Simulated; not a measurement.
# Ni3Ta, r2SCAN: a self-consistent calculation at fixed positions

Program: an electronic-structure code (development build), plane waves with its own PAW datasets. The cell is a known structure type with other elements put in, at an estimated volume. It was generated, and needn't be a real material.

## Input

Lengths are in Å, energies in eV and positions fractional. Keys for the starting density, mixing and convergence are left out.

```yaml
crystal:
  lattice:
    - [3.632869, 0.0, 0.0]
    - [0.0, 3.632869, 0.0]
    - [0.0, 0.0, 3.632869]
  atoms:
    - { symbol: Ni, position: [0.0, 0.5, 0.5] }
    - { symbol: Ni, position: [0.5, 0.0, 0.5] }
    - { symbol: Ni, position: [0.5, 0.5, 0.0] }
    - { symbol: Ta, position: [0.0, 0.0, 0.0] }
kpoints:
  mp_grid: { grid: [5, 5, 5], shift: [0.0, 0.0, 0.0] }
magnetization:
  spin_polarized: false
scf:
  occupations: { method: gaussian, width: 0.0243 }
  lower_state_search: "off"
hamiltonian:
  pseudopotentials: { kind: paw }
  xc: r2scan
basis:
  ecutwfc: 500
```

## Result

- Free energy: -27480.8483 eV per cell, -6870.2121 eV per atom (its zero depends on the PAW datasets)
- Energy extrapolated to zero smearing: -27480.8467 eV per cell
- Valence electrons: 67
- k-points at the start of the run: 10
- Spin: not polarised

Electrons near each atom are the smooth valence density's integral over a sphere (radii in Å: Ni 1.38, Ta 1.40). The spheres may overlap, only waves up to 11 Å⁻¹ are summed, and the values aren't ionic charges.

| Atom | Electrons |
|---|---|
| Ni 1 | 18.15 |
| Ni 2 | 18.15 |
| Ni 3 | 18.15 |
| Ta 4 | 11.56 |

Long-wave Fourier components of the smooth valence density, as the integral over the cell of the density times exp(-iG·r), in electrons:

| h k l | d, Å | Re | Im |
|---|---|---|---|
| 0 0 1 | 3.633 | -6.82 | 0.00 |
| 0 1 0 | 3.633 | -6.82 | 0.00 |
| 1 0 0 | 3.633 | -6.82 | 0.00 |
| 0 1 1 | 2.569 | -7.22 | 0.00 |
| 0 1 -1 | 2.569 | -7.22 | 0.00 |
| 1 0 1 | 2.569 | -7.22 | 0.00 |
| 1 0 -1 | 2.569 | -7.22 | 0.00 |
| 1 1 0 | 2.569 | -7.22 | 0.00 |
| 1 -1 0 | 2.569 | -7.22 | 0.00 |
| 1 1 1 | 2.097 | 36.3 | 0.00 |
| 1 1 -1 | 2.097 | 36.3 | 0.00 |
| 1 -1 1 | 2.097 | 36.3 | 0.00 |
| 1 -1 -1 | 2.097 | 36.3 | 0.00 |
| 0 0 2 | 1.816 | 31.5 | 0.00 |

This state isn't known to be the ground state. Spin polarisation was switched off, and a magnetic state may lie much lower.
